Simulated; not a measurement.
# Au2Yb2, r2SCAN: a self-consistent calculation at fixed positions

Program: an electronic-structure code (development build), plane waves with its own PAW datasets. The cell matches entry 2310080 of the Crystallography Open Database, at 1.010 times its volume per atom.

## Input

Lengths are in Å, energies in eV and positions fractional. Keys for the starting density, mixing and convergence are left out.

```yaml
crystal:
  lattice:
    - [3.57519668, 0.0, 3.57519668]
    - [0.0, 3.57519668, 0.0]
    - [3.57519668, 0.0, -3.57519668]
  atoms:
    - { symbol: Au, position: [0.0, 0.0, 0.0] }
    - { symbol: Au, position: [0.5, 0.0, 0.5] }
    - { symbol: Yb, position: [0.0, 0.5, 0.5] }
    - { symbol: Yb, position: [0.5, 0.5, 0.0] }
kpoints:
  mp_grid: { grid: [4, 5, 4], shift: [0.5, 0.0, 0.5] }
magnetization:
  spin_polarized: false
scf:
  occupations: { method: methfessel_paxton, width: 0.038 }
hamiltonian:
  pseudopotentials: { kind: paw }
  xc: r2scan
basis:
  ecutwfc: 500
```

## Result

- Free energy: -53942.3470 eV per cell, -13485.5868 eV per atom (its zero depends on the PAW datasets)
- Energy extrapolated to zero smearing: -53942.3472 eV per cell
- Valence electrons: 86
- k-points at the start of the run: 9
- Spin: not polarised

Electrons near each atom are the smooth valence density's integral over a sphere (radii in Å: Au 1.40, Yb 1.40). The spheres may overlap, only waves up to 11 Å⁻¹ are summed, and the values aren't ionic charges.

| Atom | Electrons |
|---|---|
| Au 1 | 17.93 |
| Au 2 | 17.93 |
| Yb 3 | 22.06 |
| Yb 4 | 22.06 |

Long-wave Fourier components of the smooth valence density, as its integral over the cell times exp(-iG·r), in electrons:

| h k l | d, Å | Re | Im |
|---|---|---|---|
| 1 0 1 | 3.575 | -9.11 | 0.00 |
| 0 1 0 | 3.575 | -9.13 | 0.00 |
| 1 0 -1 | 3.575 | -9.11 | 0.00 |
| 0 0 2 | 2.528 | 49.0 | 0.00 |
| 1 1 1 | 2.528 | 49.0 | 0.00 |
| 1 1 -1 | 2.528 | 49.0 | 0.00 |
| 1 -1 1 | 2.528 | 49.0 | 0.00 |
| 1 -1 -1 | 2.528 | 49.0 | 0.00 |
| 2 0 0 | 2.528 | 49.0 | 0.00 |
| 2 1 0 | 2.064 | -10.1 | 0.00 |
| 2 -1 0 | 2.064 | -10.1 | 0.00 |
| 0 1 2 | 2.064 | -10.1 | 0.00 |
| 0 1 -2 | 2.064 | -10.1 | 0.00 |
| 2 0 2 | 1.788 | 32.3 | 0.00 |

This state isn't known to be the ground state.
